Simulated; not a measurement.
# Se6Tl6B2, PBE: a self-consistent calculation at fixed positions

Program: an electronic-structure code (development build), plane waves with its own PAW datasets. The cell is strained, with displaced atoms. It was generated, and needn't be a real material.

## Input

Lengths are in Å, energies in eV and positions fractional. Keys for the starting density, mixing and convergence are left out.

```yaml
crystal:
  lattice:
    - [5.698596, 0.018644, -0.049807]
    - [0.033944, 10.160694, 0.020299]
    - [-0.99076, 0.01061, 6.984778]
  atoms:
    - { symbol: Se, position: [0.718437, 0.244144, 0.488265] }
    - { symbol: Se, position: [0.316281, 0.746482, 0.547797] }
    - { symbol: Se, position: [0.23088, 0.076959, 0.174668] }
    - { symbol: Se, position: [0.778509, 0.573618, 0.851923] }
    - { symbol: Se, position: [0.76528, 0.908981, 0.851318] }
    - { symbol: Se, position: [0.245571, 0.418964, 0.147836] }
    - { symbol: Tl, position: [0.738521, 0.556759, 0.348398] }
    - { symbol: Tl, position: [0.24589, 0.065221, 0.634674] }
    - { symbol: Tl, position: [0.265669, 0.447221, 0.686037] }
    - { symbol: Tl, position: [0.706287, 0.920572, 0.30972] }
    - { symbol: Tl, position: [0.808767, 0.24077, 0.998207] }
    - { symbol: Tl, position: [0.174485, 0.741235, 0.014123] }
    - { symbol: B, position: [0.413316, 0.248195, 0.259284] }
    - { symbol: B, position: [0.607452, 0.746541, 0.732234] }
kpoints:
  mp_grid: { grid: [3, 2, 3], shift: [0.5, 0.5, 0.5] }
magnetization:
  spin_polarized: false
scf:
  occupations: { method: fermi_dirac }
  lower_state_search: "off"
hamiltonian:
  pseudopotentials: { kind: paw }
  xc: pbe
basis:
  ecutwfc: 420
```

## Result

- Free energy: -101794.7511 eV per cell, -7271.0536 eV per atom (its zero depends on the PAW datasets)
- Energy extrapolated to zero smearing: -101794.7503 eV per cell
- Valence electrons: 180
- k-points at the start of the run: 9
- Spin: not polarised

Electrons near each atom are the smooth valence density's integral over a sphere (radii in Å: Se 1.40, Tl 1.40, B 1.15). The spheres may overlap, only waves up to 11 Å⁻¹ are summed, and the values aren't ionic charges.

| Atom | Electrons |
|---|---|
| Se 1 | 14.90 |
| Se 2 | 15.09 |
| Se 3 | 15.03 |
| Se 4 | 15.01 |
| Se 5 | 15.07 |
| Se 6 | 15.01 |
| Tl 7 | 11.12 |
| Tl 8 | 11.13 |
| Tl 9 | 11.16 |
| Tl 10 | 11.13 |
| Tl 11 | 11.15 |
| Tl 12 | 11.18 |
| B 13 | 2.57 |
| B 14 | 2.80 |

Long-wave Fourier components of the smooth valence density, as its integral over the cell times exp(-iG·r), in electrons:

| h k l | d, Å | Re | Im |
|---|---|---|---|
| 0 1 0 | 10.161 | -1.48 | 1.80 |
| 0 0 1 | 6.976 | 3.88 | 0.32 |
| 0 1 1 | 5.762 | -20.1 | -2.65 |
| 0 1 -1 | 5.740 | 15.0 | 6.34 |
| 1 0 0 | 5.635 | -2.20 | 1.10 |
| 0 2 0 | 5.080 | 5.10 | -1.38 |
| 1 1 0 | 4.943 | -0.52 | -1.80 |
| 1 -1 0 | 4.913 | -0.49 | 2.64 |
| 1 0 -1 | 4.743 | 31.0 | -0.08 |
| 1 1 -1 | 4.303 | -14.2 | 6.51 |
| 1 -1 -1 | 4.292 | 17.8 | 3.47 |
| 0 2 1 | 4.115 | 10.3 | 2.38 |
| 0 2 -1 | 4.099 | 9.82 | 7.32 |
| 1 0 1 | 4.095 | 9.00 | 3.49 |

This state isn't known to be the ground state.
